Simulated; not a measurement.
# Y2O4Cu2, PBE +U: a self-consistent calculation at fixed positions

Program: an electronic-structure code (development build), plane waves with its own PAW datasets. The cell is a slab in vacuum. It was generated, and needn't be a real material.

## Input

Lengths are in Å, energies in eV and positions fractional. Keys for the starting density, mixing and convergence are left out.

```yaml
crystal:
  lattice:
    - [3.473994, 0.0, 0.0]
    - [1.654171, 3.015008, 0.0]
    - [0.0, 0.0, 23.087266]
  atoms:
    - { symbol: "Y", position: [0.878658, 0.038166, 0.333357] }
    - { symbol: "Y", position: [0.912262, 0.027254, 0.084974] }
    - { symbol: O, position: [0.221938, 0.316621, 0.376813] }
    - { symbol: O, position: [0.586145, 0.692242, 0.136319] }
    - { symbol: O, position: [0.336509, 0.34307, 0.041557] }
    - { symbol: O, position: [0.535648, 0.693005, 0.285343] }
    - { symbol: Cu, position: [0.156729, 0.350419, 0.459185], spin: 1.0 }
    - { symbol: Cu, position: [0.591854, 0.628821, 0.215548], spin: 1.0 }
kpoints:
  mp_grid: { grid: [6, 6, 1], shift: [0.0, 0.5, 0.0] }
magnetization:
  spin_polarized: true
scf:
  occupations: { method: cold, width: 0.0514 }
hamiltonian:
  pseudopotentials: { kind: paw }
  xc: pbe
  hubbard:
    projectors: all-electron-ortho-atomic
    sites: [{ species: Cu, l: d, u_eff: 1.16 }]
basis:
  ecutwfc: 420
```

## Result

- Free energy: -23222.5495 eV per cell, -2902.8187 eV per atom (its zero depends on the PAW datasets)
- Energy extrapolated to zero smearing: -23222.5486 eV per cell
- Valence electrons: 84
- k-points at the start of the run: 18
- Spin: collinear
- Total spin moment of the cell: about 0.6 μB

Electrons near each atom are the smooth valence density's integral over a sphere (radii in Å: Y 1.40, O 0.95, Cu 1.40). The spheres may overlap, only waves up to 11 Å⁻¹ are summed, and the values aren't ionic charges. The spin moments are the program's own, from other spheres that don't overlap.

| Atom | Electrons | Spin moment, μB |
|---|---|---|
| Y 1 | 9.13 | 0.00 |
| Y 2 | 9.15 | 0.00 |
| O 3 | 5.75 | 0.01 |
| O 4 | 5.69 | 0.11 |
| O 5 | 5.64 | 0.22 |
| O 6 | 5.89 | 0.02 |
| Cu 7 | 18.22 | 0.02 |
| Cu 8 | 19.60 | 0.11 |

Long-wave Fourier components of the smooth valence density, as its integral over the cell times exp(-iG·r), in electrons:

| h k l | d, Å | Re | Im |
|---|---|---|---|
| 0 0 1 | 23.087 | -6.15 | -54.1 |
| 0 0 2 | 11.544 | -1.75 | 0.88 |
| 0 0 3 | 7.696 | -7.91 | -14.6 |
| 0 0 4 | 5.772 | 6.82 | 6.19 |
| 0 0 5 | 4.617 | -2.21 | -19.8 |
| 0 0 6 | 3.848 | -3.19 | 0.49 |
| 0 0 7 | 3.298 | -14.5 | -15.3 |
| 1 0 0 | 3.046 | -5.72 | -2.81 |
| 1 0 1 | 3.019 | -5.05 | 26.3 |
| 1 0 -1 | 3.019 | -20.7 | 3.16 |
| 0 1 0 | 3.015 | -15.8 | -2.88 |
| 0 1 1 | 2.990 | 15.4 | 24.1 |
| 0 1 -1 | 2.990 | -2.93 | 4.99 |
| 1 1 0 | 2.974 | -8.95 | -12.7 |

This state isn't known to be the ground state.
